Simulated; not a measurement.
# PtF6Zn, a composed functional: a self-consistent calculation at fixed positions

Program: an electronic-structure code (development build), plane waves with its own PAW datasets. The cell is strained, with displaced atoms. It was generated, and needn't be a real material.

## Input

Lengths are in Å, energies in eV and positions fractional. Keys for the starting density, mixing and convergence are left out.

```yaml
crystal:
  lattice:
    - [2.52992, 4.343001, -0.031054]
    - [-2.51951, 4.336991, 0.011078]
    - [-0.042444, -2.903999, 4.671889]
  atoms:
    - { symbol: Pt, position: [0.0053, 0.998527, 0.999283] }
    - { symbol: F, position: [0.231752, 0.635661, 0.737238] }
    - { symbol: F, position: [0.861314, 0.232374, 0.7461] }
    - { symbol: F, position: [0.650848, 0.859017, 0.751237] }
    - { symbol: F, position: [0.764739, 0.349941, 0.253646] }
    - { symbol: F, position: [0.141287, 0.76005, 0.251095] }
    - { symbol: F, position: [0.341769, 0.141847, 0.256394] }
    - { symbol: Zn, position: [0.507283, 0.495515, 0.499327] }
kpoints:
  mp_grid: { grid: [4, 4, 4], shift: [0.0, 0.5, 0.5] }
magnetization:
  spin_polarized: false
scf:
  occupations: { method: gaussian, width: 0.0377 }
  lower_state_search: "off"
hamiltonian:
  pseudopotentials: { kind: paw }
  xc: { exchange: slater, correlation: pbe }
basis:
  ecutwfc: 420
```

## Result

- Free energy: -20070.0684 eV per cell, -2508.7586 eV per atom (its zero depends on the PAW datasets)
- Energy extrapolated to zero smearing: -20070.0684 eV per cell
- Valence electrons: 72
- k-points at the start of the run: 32
- Spin: not polarised

Electrons near each atom are the smooth valence density's integral over a sphere (radii in Å: Pt 1.40, F 0.96, Zn 1.40). The spheres may overlap, only waves up to 11 Å⁻¹ are summed, and the values aren't ionic charges.

| Atom | Electrons |
|---|---|
| Pt 1 | 17.97 |
| F 2 | 6.68 |
| F 3 | 6.74 |
| F 4 | 6.72 |
| F 5 | 6.69 |
| F 6 | 6.72 |
| F 7 | 6.75 |
| Zn 8 | 11.91 |

Long-wave Fourier components of the smooth valence density, as the integral over the cell of the density times exp(-iG·r), in electrons:

| h k l | d, Å | Re | Im |
|---|---|---|---|
| 0 0 1 | 4.665 | 3.02 | 0.01 |
| 0 1 0 | 4.177 | 4.85 | -0.48 |
| 1 1 -1 | 4.151 | 5.87 | 0.07 |
| 1 0 0 | 4.151 | 5.83 | -0.21 |
| 1 0 -1 | 3.734 | 28.6 | -0.40 |
| 1 1 0 | 3.681 | 27.7 | -0.07 |
| 0 1 -1 | 3.680 | 28.2 | 0.45 |
| 0 1 1 | 2.745 | 12.1 | 0.37 |
| 1 1 -2 | 2.730 | 11.5 | 0.19 |
| 1 0 1 | 2.709 | 11.2 | -0.21 |
| 1 -1 0 | 2.524 | 4.15 | -0.37 |
| 2 1 -1 | 2.513 | 3.86 | -1.89 |
| 1 2 -1 | 2.508 | 2.87 | -0.55 |
| 1 0 -2 | 2.375 | -0.17 | 0.55 |

This state isn't known to be the ground state.
